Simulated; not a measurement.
# Sn2Tm2Cu2, r2SCANh: a self-consistent calculation at fixed positions

Program: an electronic-structure code (development build), plane waves with its own PAW datasets. The cell is a known structure type with other elements put in, at an estimated volume. It was generated, and needn't be a real material.

## Input

Lengths are in Å, energies in eV and positions fractional. Keys for the starting density, mixing and convergence are left out.

```yaml
crystal:
  lattice:
    - [4.420048, 0.0, 0.0]
    - [-2.210024, 3.827875, 0.0]
    - [0.0, 0.0, 7.668259]
  atoms:
    - { symbol: Sn, position: [0.3333, 0.6667, 0.75] }
    - { symbol: Sn, position: [0.6666, 0.3333, 0.25] }
    - { symbol: Tm, position: [0.0, 0.0, 0.0] }
    - { symbol: Tm, position: [0.0, 0.0, 0.5] }
    - { symbol: Cu, position: [0.3333, 0.6667, 0.25] }
    - { symbol: Cu, position: [0.6666, 0.3333, 0.75] }
kpoints:
  mp_grid: { grid: [3, 3, 1], shift: [0, 0, 0] }
magnetization:
  spin_polarized: false
scf:
  occupations: { method: fermi_dirac, width: 0.1383 }
hamiltonian:
  pseudopotentials: { kind: paw }
  xc: r2scanh
basis:
  ecutwfc: 500
```

## Result

The hybrid ran on the mesh above. Its free energy and density were then corrected to a 5×5×3 mesh, by adding the change that an r2SCAN run showed between the two meshes.

- Free energy: -51179.5458 eV per cell, -8529.9243 eV per atom (its zero depends on the PAW datasets)
- Valence electrons: 112
- k-points at the start of the run: 4
- Spin: not polarised

Electrons near each atom are the smooth valence density's integral over a sphere (radii in Å: Sn 1.40, Tm 1.40, Cu 1.40). The spheres may overlap, only waves up to 11 Å⁻¹ are summed, and the values aren't ionic charges.

| Atom | Electrons |
|---|---|
| Sn 1 | 12.60 |
| Sn 2 | 12.60 |
| Tm 3 | 20.85 |
| Tm 4 | 20.85 |
| Cu 5 | 18.72 |
| Cu 6 | 18.72 |

Long-wave Fourier components of the smooth valence density, as its integral over the cell times exp(-iG·r), in electrons:

| h k l | d, Å | Re | Im |
|---|---|---|---|
| 0 0 2 | 3.834 | -16.3 | 0.00 |
| 0 1 0 | 3.828 | 9.54 | 0.00 |
| 1 0 0 | 3.828 | 9.53 | -0.01 |
| 1 -1 0 | 3.828 | 9.53 | -0.01 |
| 0 1 1 | 3.425 | 10.9 | 0.00 |
| 0 1 -1 | 3.425 | -10.9 | 0.00 |
| 1 0 1 | 3.425 | -10.9 | 0.00 |
| 1 0 -1 | 3.425 | 10.9 | 0.00 |
| 1 -1 1 | 3.425 | 10.9 | 0.00 |
| 1 -1 -1 | 3.425 | -10.9 | 0.00 |
| 0 1 2 | 2.709 | 50.9 | 0.00 |
| 0 1 -2 | 2.709 | 50.9 | 0.00 |
| 1 0 2 | 2.709 | 50.9 | 0.01 |
| 1 0 -2 | 2.709 | 50.9 | 0.01 |

This state isn't known to be the ground state.
